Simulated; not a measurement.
# Y2H2Ge2Co2, LDA with spin-orbit coupling: a self-consistent calculation at fixed positions

Program: an electronic-structure code (development build), plane waves with its own PAW datasets. The cell is a known structure type with other elements put in, then strained and with its atoms displaced. It was generated, and needn't be a real material.

## Input

Lengths are in Å, energies in eV and positions fractional. Keys for the starting density, mixing and convergence are left out.

```yaml
crystal:
  lattice:
    - [4.013534, 0.120751, 0.091423]
    - [0.120751, 3.889599, 0.007774]
    - [0.17504, 0.014884, 7.356986]
  atoms:
    - { symbol: "Y", position: [0.29986, 0.178952, 0.651437] }
    - { symbol: "Y", position: [0.762098, 0.789387, 0.311718] }
    - { symbol: H, position: [0.242669, 0.672086, 0.51098] }
    - { symbol: H, position: [0.710311, 0.316089, 0.48255] }
    - { symbol: Ge, position: [0.306334, 0.297957, 0.148379] }
    - { symbol: Ge, position: [0.754573, 0.800516, 0.836396] }
    - { symbol: Co, position: [0.773651, 0.300013, 0.017882], spin: 3, spin_axis: [0.02379, 0.00202, 0.99972] }
    - { symbol: Co, position: [0.202321, 0.719629, 0.993526], spin: 3, spin_axis: [0.02379, 0.00202, 0.99972] }
kpoints:
  mp_grid: { grid: [5, 5, 3], shift: [0.0, 0.0, 0.5] }
magnetization:
  noncollinear: true
  spin_orbit: true
scf:
  occupations: { method: fermi_dirac }
hamiltonian:
  pseudopotentials: { kind: paw_fr }
  xc: lda
basis:
  ecutwfc: 420
```

## Result

- Free energy: -26085.3031 eV per cell, -3260.6629 eV per atom (its zero depends on the PAW datasets)
- Energy extrapolated to zero smearing: -26085.2241 eV per cell
- Valence electrons: 86
- k-points at the start of the run: 75
- Spin: spinor wavefunctions, with every site's spin moment under 0.01 μB

Electrons near each atom are the smooth valence density's integral over a sphere (radii in Å: Y 1.40, H 0.66, Ge 1.40, Co 1.39). The spheres may overlap, only waves up to 11 Å⁻¹ are summed, and the values aren't ionic charges.

| Atom | Electrons |
|---|---|
| Y 1 | 8.94 |
| Y 2 | 8.91 |
| H 3 | 0.64 |
| H 4 | 0.65 |
| Ge 5 | 13.88 |
| Ge 6 | 13.41 |
| Co 7 | 17.29 |
| Co 8 | 17.37 |

Long-wave Fourier components of the smooth valence density, as its integral over the cell times exp(-iG·r), in electrons:

| h k l | d, Å | Re | Im |
|---|---|---|---|
| 0 0 1 | 7.351 | 35.6 | -1.55 |
| 1 0 0 | 4.005 | 0.97 | 1.49 |
| 0 1 0 | 3.884 | -3.02 | 0.81 |
| 0 0 2 | 3.675 | 13.9 | -4.34 |
| 1 0 1 | 3.587 | 0.96 | 2.19 |
| 1 0 -1 | 3.450 | 9.40 | -0.13 |
| 0 1 1 | 3.437 | -17.0 | 7.11 |
| 0 1 -1 | 3.432 | 0.48 | -5.79 |
| 1 1 0 | 2.877 | -2.80 | 10.6 |
| 1 0 2 | 2.773 | -14.4 | 1.19 |
| 1 1 1 | 2.711 | 18.3 | 2.83 |
| 1 -1 0 | 2.707 | 0.90 | -3.69 |
| 0 1 2 | 2.672 | -34.5 | 1.89 |
| 0 1 -2 | 2.667 | 17.5 | -7.34 |

This state isn't known to be the ground state.
